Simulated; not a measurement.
# B4Au2, r2SCAN: a self-consistent calculation at fixed positions

Program: an electronic-structure code (development build), plane waves with its own PAW datasets. The cell is strained, with displaced atoms. It was generated, and needn't be a real material.

## Input

Lengths are in Å, energies in eV and positions fractional. Keys for the starting density, mixing and convergence are left out.

```yaml
crystal:
  lattice:
    - [4.666242, 2.698688, -0.065594]
    - [-1.542588, 2.676472, -0.00823]
    - [-0.032153, -0.029216, 3.471918]
  atoms:
    - { symbol: B, position: [0.175752, 0.496663, 0.485946] }
    - { symbol: B, position: [0.670443, 0.996675, 0.505659] }
    - { symbol: B, position: [0.335741, 0.012712, 0.504229] }
    - { symbol: B, position: [0.841702, 0.510266, 0.49362] }
    - { symbol: Au, position: [0.998752, 0.014494, 0.995958] }
    - { symbol: Au, position: [0.494644, 0.507694, 0.0018] }
kpoints:
  mp_grid: { grid: [4, 6, 5], shift: [0.0, 0.0, 0.5] }
magnetization:
  spin_polarized: false
scf:
  occupations: { method: fermi_dirac }
  lower_state_search: "off"
hamiltonian:
  pseudopotentials: { kind: paw }
  xc: r2scan
basis:
  ecutwfc: 500
```

## Result

- Free energy: -26947.6657 eV per cell, -4491.2776 eV per atom (its zero depends on the PAW datasets)
- Energy extrapolated to zero smearing: -26947.6237 eV per cell
- Valence electrons: 50
- k-points at the start of the run: 62
- Spin: not polarised

Electrons near each atom are the smooth valence density's integral over a sphere (radii in Å: B 1.15, Au 1.40). The spheres may overlap, only waves up to 11 Å⁻¹ are summed, and the values aren't ionic charges.

| Atom | Electrons |
|---|---|
| B 1 | 3.25 |
| B 2 | 3.17 |
| B 3 | 3.24 |
| B 4 | 3.17 |
| Au 5 | 18.09 |
| Au 6 | 18.09 |

Long-wave Fourier components of the smooth valence density, as its integral over the cell times exp(-iG·r), in electrons:

| h k l | d, Å | Re | Im |
|---|---|---|---|
| 1 0 0 | 5.389 | 0.01 | -0.51 |
| 0 0 1 | 3.471 | 19.3 | 0.07 |
| 0 1 0 | 3.089 | -0.04 | -0.54 |
| 1 0 -1 | 2.951 | 0.08 | -0.53 |
| 1 0 1 | 2.886 | -0.07 | 0.06 |
| 2 0 0 | 2.695 | 18.8 | 1.06 |
| 1 1 0 | 2.682 | 18.6 | -0.87 |
| 1 -1 0 | 2.679 | 18.9 | 1.94 |
| 0 1 -1 | 2.314 | -0.06 | -0.85 |
| 0 1 1 | 2.302 | 0.00 | 0.12 |
| 2 0 -1 | 2.154 | 17.4 | 0.45 |
| 1 1 -1 | 2.139 | 17.2 | -0.99 |
| 1 -1 -1 | 2.128 | 16.7 | 1.30 |
| 1 -1 1 | 2.113 | 16.6 | 1.53 |

This state isn't known to be the ground state.
